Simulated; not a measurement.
# RhO2H2F2, a composed functional: a self-consistent calculation at fixed positions

Program: an electronic-structure code (development build), plane waves with its own PAW datasets. The system is an isolated atom, molecule or cluster in a periodic box.

## Input

Lengths are in Å, energies in eV and positions fractional. Keys for the starting density, mixing and convergence are left out.

```yaml
crystal:
  lattice:
    - [15.714193, 0.0, 0.0]
    - [0.0, 15.714193, 0.0]
    - [0.0, 0.0, 15.714193]
  atoms:
    - { symbol: Rh, position: [0.5, 0.5, 0.5], spin: 1 }
    - { symbol: O, position: [0.627453427, 0.5, 0.5] }
    - { symbol: H, position: [0.653544489, 0.5, 0.55600033] }
    - { symbol: O, position: [0.5, 0.627453427, 0.5] }
    - { symbol: H, position: [0.5, 0.653544489, 0.55600033] }
    - { symbol: F, position: [0.378646414, 0.5, 0.5] }
    - { symbol: F, position: [0.5, 0.378646414, 0.5] }
kpoints:
  mp_grid: { grid: [1, 1, 1], shift: [0, 0, 0] }
magnetization:
  spin_polarized: true
scf:
  occupations: { method: fermi_dirac, width: 0.0843 }
hamiltonian:
  pseudopotentials: { kind: paw }
  xc:
    exchange: pbe
    correlation: pbe
    exx: [{ coeff: 0.32, omega: 0.43 }, { coeff: 0.076 }]
basis:
  ecutwfc: 420
```

## Result

- Free energy: -9181.2534 eV per cell, -1311.6076 eV per atom (its zero depends on the PAW datasets)
- Energy extrapolated to zero smearing: -9181.2534 eV per cell
- Valence electrons: 45
- k-points at the start of the run: 1
- Spin: collinear
- Total spin moment of the cell: about 3.0 μB

Electrons near each atom are the smooth valence density's integral over a sphere (radii in Å: Rh 1.40, O 0.95, H 0.66, F 0.96). The spheres may overlap, only waves up to 11 Å⁻¹ are summed, and the values aren't ionic charges. The spin moments are the program's own, from other spheres that don't overlap.

| Atom | Electrons | Spin moment, μB |
|---|---|---|
| Rh 1 | 16.15 | 1.64 |
| O 2 | 5.75 | 0.09 |
| H 3 | 1.03 | 0.00 |
| O 4 | 5.75 | 0.09 |
| H 5 | 1.03 | 0.00 |
| F 6 | 6.67 | 0.18 |
| F 7 | 6.67 | 0.18 |

Long-wave Fourier components of the smooth valence density, as its integral over the cell times exp(-iG·r), in electrons:

| h k l | d, Å | Re | Im |
|---|---|---|---|
| 0 0 1 | 15.714 | -44.3 | 0.48 |
| 0 1 0 | 15.714 | -40.1 | 0.15 |
| 1 0 0 | 15.714 | -40.1 | 0.15 |
| 0 1 1 | 11.112 | 39.3 | -0.49 |
| 0 1 -1 | 11.112 | 39.7 | 0.28 |
| 1 0 1 | 11.112 | 39.3 | -0.49 |
| 1 0 -1 | 11.112 | 39.7 | 0.28 |
| 1 1 0 | 11.112 | 35.4 | -0.26 |
| 1 -1 0 | 11.112 | 35.4 | 0.00 |
| 1 1 1 | 9.073 | -34.4 | 0.47 |
| 1 1 -1 | 9.073 | -35.1 | -0.12 |
| 1 -1 1 | 9.073 | -34.8 | 0.30 |
| 1 -1 -1 | 9.073 | -34.8 | -0.30 |
| 0 0 2 | 7.857 | 42.2 | -0.88 |

This state isn't known to be the ground state.
